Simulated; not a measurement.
# V2P2, LDA: a self-consistent calculation at fixed positions

Program: an electronic-structure code (development build), plane waves with its own PAW datasets. The cell matches entry 1539250 of the Crystallography Open Database, at 1.013 times its volume per atom.

## Input

Lengths are in Å, energies in eV and positions fractional. Keys for the starting density, mixing and convergence are left out.

```yaml
crystal:
  lattice:
    - [3.19352001, 0.0, 0.0]
    - [-1.59676001, 2.76566867, 0.0]
    - [0.0, 0.0, 6.24644481]
  atoms:
    - { symbol: V, position: [0.0, 0.0, 0.0] }
    - { symbol: V, position: [0.0, 0.0, 0.5] }
    - { symbol: P, position: [0.3333, 0.6667, 0.25] }
    - { symbol: P, position: [0.6666, 0.3333, 0.75] }
kpoints:
  mp_grid: { grid: [6, 6, 3], shift: [0.0, 0.0, 0.0] }
magnetization:
  spin_polarized: false
scf:
  occupations: { method: tetrahedron }
  lower_state_search: "off"
hamiltonian:
  pseudopotentials: { kind: paw }
  xc: lda
basis:
  ecutwfc: 420
```

## Result

- Free energy: -7176.3526 eV per cell, -1794.0881 eV per atom (its zero depends on the PAW datasets)
- Valence electrons: 36
- k-points at the start of the run: 26
- Spin: not polarised

Electrons near each atom are the smooth valence density's integral over a sphere (radii in Å: V 1.40, P 1.39). The spheres may overlap, only waves up to 11 Å⁻¹ are summed, and the values aren't ionic charges.

| Atom | Electrons |
|---|---|
| V 1 | 12.56 |
| V 2 | 12.56 |
| P 3 | 4.94 |
| P 4 | 4.94 |

Long-wave Fourier components of the smooth valence density, as its integral over the cell times exp(-iG·r), in electrons:

| h k l | d, Å | Re | Im |
|---|---|---|---|
| 0 0 2 | 3.123 | 13.3 | 0.00 |
| 1 0 0 | 2.766 | 14.2 | 0.00 |
| 1 -1 0 | 2.766 | 14.2 | 0.00 |
| 0 1 0 | 2.766 | 14.2 | 0.00 |
| 1 0 1 | 2.529 | -1.93 | 0.00 |
| 1 0 -1 | 2.529 | 1.93 | 0.00 |
| 1 -1 1 | 2.529 | 1.93 | 0.00 |
| 1 -1 -1 | 2.529 | -1.93 | 0.00 |
| 0 1 1 | 2.529 | 1.93 | 0.00 |
| 0 1 -1 | 2.529 | -1.93 | 0.00 |
| 1 0 2 | 2.071 | 12.2 | 0.00 |
| 1 0 -2 | 2.071 | 12.2 | 0.00 |
| 1 -1 2 | 2.071 | 12.2 | 0.00 |
| 1 -1 -2 | 2.071 | 12.2 | 0.00 |

This state isn't known to be the ground state.
